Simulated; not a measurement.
# Er4Ge4Ti4, PBE +U: a self-consistent calculation at fixed positions

Program: an electronic-structure code (development build), plane waves with its own PAW datasets. The cell matches entry 1526900 of the Crystallography Open Database, at 0.969 times its volume per atom.

## Input

Lengths are in Å, energies in eV and positions fractional. Keys for the starting density, mixing and convergence are left out.

```yaml
crystal:
  lattice:
    - [3.95863466, 3.95863466, 0.0]
    - [3.95863466, -3.95863466, 0.0]
    - [0.0, 0.0, 7.44235189]
  atoms:
    - { symbol: Er, position: [0.25, 0.0, 0.657], spin: 3.0 }
    - { symbol: Er, position: [0.75, 0.5, 0.657], spin: 3.0 }
    - { symbol: Er, position: [0.25, 0.5, 0.343], spin: 3.0 }
    - { symbol: Er, position: [0.75, 0.0, 0.343], spin: 3.0 }
    - { symbol: Ge, position: [0.25, 0.0, 0.254] }
    - { symbol: Ge, position: [0.75, 0.5, 0.254] }
    - { symbol: Ge, position: [0.25, 0.5, 0.746] }
    - { symbol: Ge, position: [0.75, 0.0, 0.746] }
    - { symbol: Ti, position: [0.0, 0.75, 0.0], spin: 1.0 }
    - { symbol: Ti, position: [0.5, 0.25, 0.0], spin: 1.0 }
    - { symbol: Ti, position: [0.0, 0.25, 0.0], spin: 1.0 }
    - { symbol: Ti, position: [0.5, 0.75, 0.0], spin: 1.0 }
kpoints:
  mp_grid: { grid: [3, 3, 3], shift: [0.0, 0.0, 0.0] }
magnetization:
  spin_polarized: true
scf:
  occupations: { method: cold, width: 0.1823 }
hamiltonian:
  pseudopotentials: { kind: paw }
  xc: pbe
  hubbard:
    projectors: atomic
    sites:
      - { species: Er, l: f, u_eff: 3.55 }
      - { species: Ti, l: d, u_eff: 6.61 }
basis:
  ecutwfc: 420
```

## Result

- Free energy: -75508.4963 eV per cell, -6292.3747 eV per atom (its zero depends on the PAW datasets)
- Energy extrapolated to zero smearing: -75508.4920 eV per cell
- Valence electrons: 192
- k-points at the start of the run: 14 (the crystal's symmetry wasn't imposed)
- Spin: collinear
- Total spin moment of the cell: about 23.3 μB

Electrons near each atom are the smooth valence density's integral over a sphere (radii in Å: Er 1.40, Ge 1.40, Ti 1.40). The spheres may overlap, only waves up to 11 Å⁻¹ are summed, and the values aren't ionic charges. The spin moments are the program's own, from other spheres that don't overlap.

| Atom | Electrons | Spin moment, μB |
|---|---|---|
| Er 1 | 19.89 | 3.01 |
| Er 2 | 19.89 | 3.04 |
| Er 3 | 19.89 | 3.01 |
| Er 4 | 19.89 | 3.04 |
| Ge 5 | 13.28 | -0.15 |
| Ge 6 | 13.28 | -0.15 |
| Ge 7 | 13.28 | -0.15 |
| Ge 8 | 13.28 | -0.15 |
| Ti 9 | 11.10 | 2.05 |
| Ti 10 | 11.10 | 2.05 |
| Ti 11 | 11.07 | 2.00 |
| Ti 12 | 11.07 | 2.00 |

Long-wave Fourier components of the smooth valence density, as its integral over the cell times exp(-iG·r), in electrons:

| h k l | d, Å | Re | Im |
|---|---|---|---|
| 0 0 1 | 7.442 | -2.38 | 0.00 |
| 1 1 0 | 3.959 | 0.00 | 0.09 |
| 1 -1 0 | 3.959 | 0.00 | -0.09 |
| 0 0 2 | 3.721 | -35.2 | 0.00 |
| 1 1 1 | 3.495 | 10.2 | 0.05 |
| 1 1 -1 | 3.495 | -10.2 | 0.05 |
| 1 -1 1 | 3.495 | 10.2 | -0.05 |
| 1 -1 -1 | 3.495 | -10.2 | -0.05 |
| 2 0 0 | 2.799 | -63.9 | 0.00 |
| 0 2 0 | 2.799 | 63.9 | 0.00 |
| 1 1 2 | 2.711 | -47.5 | -0.03 |
| 1 1 -2 | 2.711 | 47.5 | -0.03 |
| 1 -1 2 | 2.711 | -47.5 | 0.03 |
| 1 -1 -2 | 2.711 | 47.5 | 0.03 |

A later search on this cell and these settings reached a state 2.8 meV per atom lower, so the state above isn't the ground state. An open f shell has many self-consistent states, and a run often ends in a higher one.
